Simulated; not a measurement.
# Ga9K3, PBE: a self-consistent calculation at fixed positions

Program: an electronic-structure code (development build), plane waves with its own PAW datasets. The cell is a crystal's, with a point defect. It was generated, and needn't be a real material.

## Input

Lengths are in Å, energies in eV and positions fractional. Keys for the starting density, mixing and convergence are left out.

```yaml
crystal:
  lattice:
    - [-0.050634, 6.304665, 0.058112]
    - [6.552069, -0.050634, 0.053073]
    - [3.188163, 3.058523, -7.552342]
  atoms:
    - { symbol: Ga, position: [0.387113, 0.690538, 0.210125] }
    - { symbol: Ga, position: [0.303074, 0.602545, 0.781909] }
    - { symbol: Ga, position: [0.377547, 0.086129, 0.214686] }
    - { symbol: Ga, position: [0.895443, 0.612401, 0.781763] }
    - { symbol: Ga, position: [0.228709, 0.440354, 0.55449] }
    - { symbol: Ga, position: [0.578591, 0.776692, 0.438587] }
    - { symbol: K, position: [0.202764, 0.013981, 0.558946] }
    - { symbol: Ga, position: [0.007683, 0.797827, 0.424499] }
    - { symbol: K, position: [0.853974, 0.373405, 0.263036] }
    - { symbol: K, position: [0.613268, 0.133782, 0.738297] }
    - { symbol: Ga, position: [0.982268, 0.982029, 0.020055] }
    - { symbol: Ga, position: [0.508116, 0.522198, 0.978201] }
kpoints:
  mp_grid: { grid: [3, 3, 3], shift: [0.0, 0.5, 0.5] }
magnetization:
  spin_polarized: false
scf:
  occupations: { method: fermi_dirac }
  lower_state_search: "off"
hamiltonian:
  pseudopotentials: { kind: paw }
  xc: pbe
basis:
  ecutwfc: 420
```

## Result

- Free energy: -38658.3570 eV per cell, -3221.5298 eV per atom (its zero depends on the PAW datasets)
- Energy extrapolated to zero smearing: -38658.2607 eV per cell
- Valence electrons: 144
- k-points at the start of the run: 14
- Spin: not polarised

Electrons near each atom are the smooth valence density's integral over a sphere (radii in Å: Ga 1.40, K 1.40). The spheres may overlap, only waves up to 11 Å⁻¹ are summed, and the values aren't ionic charges.

| Atom | Electrons |
|---|---|
| Ga 1 | 11.95 |
| Ga 2 | 12.03 |
| Ga 3 | 11.93 |
| Ga 4 | 12.01 |
| Ga 5 | 11.94 |
| Ga 6 | 11.92 |
| K 7 | 8.12 |
| Ga 8 | 12.00 |
| K 9 | 7.85 |
| K 10 | 7.85 |
| Ga 11 | 11.51 |
| Ga 12 | 12.09 |

Long-wave Fourier components of the smooth valence density, as its integral over the cell times exp(-iG·r), in electrons:

| h k l | d, Å | Re | Im |
|---|---|---|---|
| 0 0 1 | 7.606 | -7.60 | -2.84 |
| 0 1 0 | 6.053 | -10.8 | 29.4 |
| 0 1 1 | 5.981 | -2.40 | -27.7 |
| 1 0 0 | 5.862 | -7.90 | -20.7 |
| 1 0 1 | 5.786 | -9.35 | 18.2 |
| 1 -1 0 | 4.579 | 7.92 | 2.87 |
| 1 1 1 | 4.506 | 1.56 | -6.22 |
| 0 1 -1 | 4.042 | -4.66 | 11.1 |
| 1 0 -1 | 3.987 | -4.53 | -0.17 |
| 0 1 2 | 3.978 | -10.2 | -3.63 |
| 1 -1 -1 | 3.926 | 11.2 | -3.16 |
| 1 -1 1 | 3.920 | 6.59 | -3.01 |
| 1 1 0 | 3.919 | 11.5 | 4.03 |
| 1 0 2 | 3.916 | -6.62 | 4.02 |

This state isn't known to be the ground state.
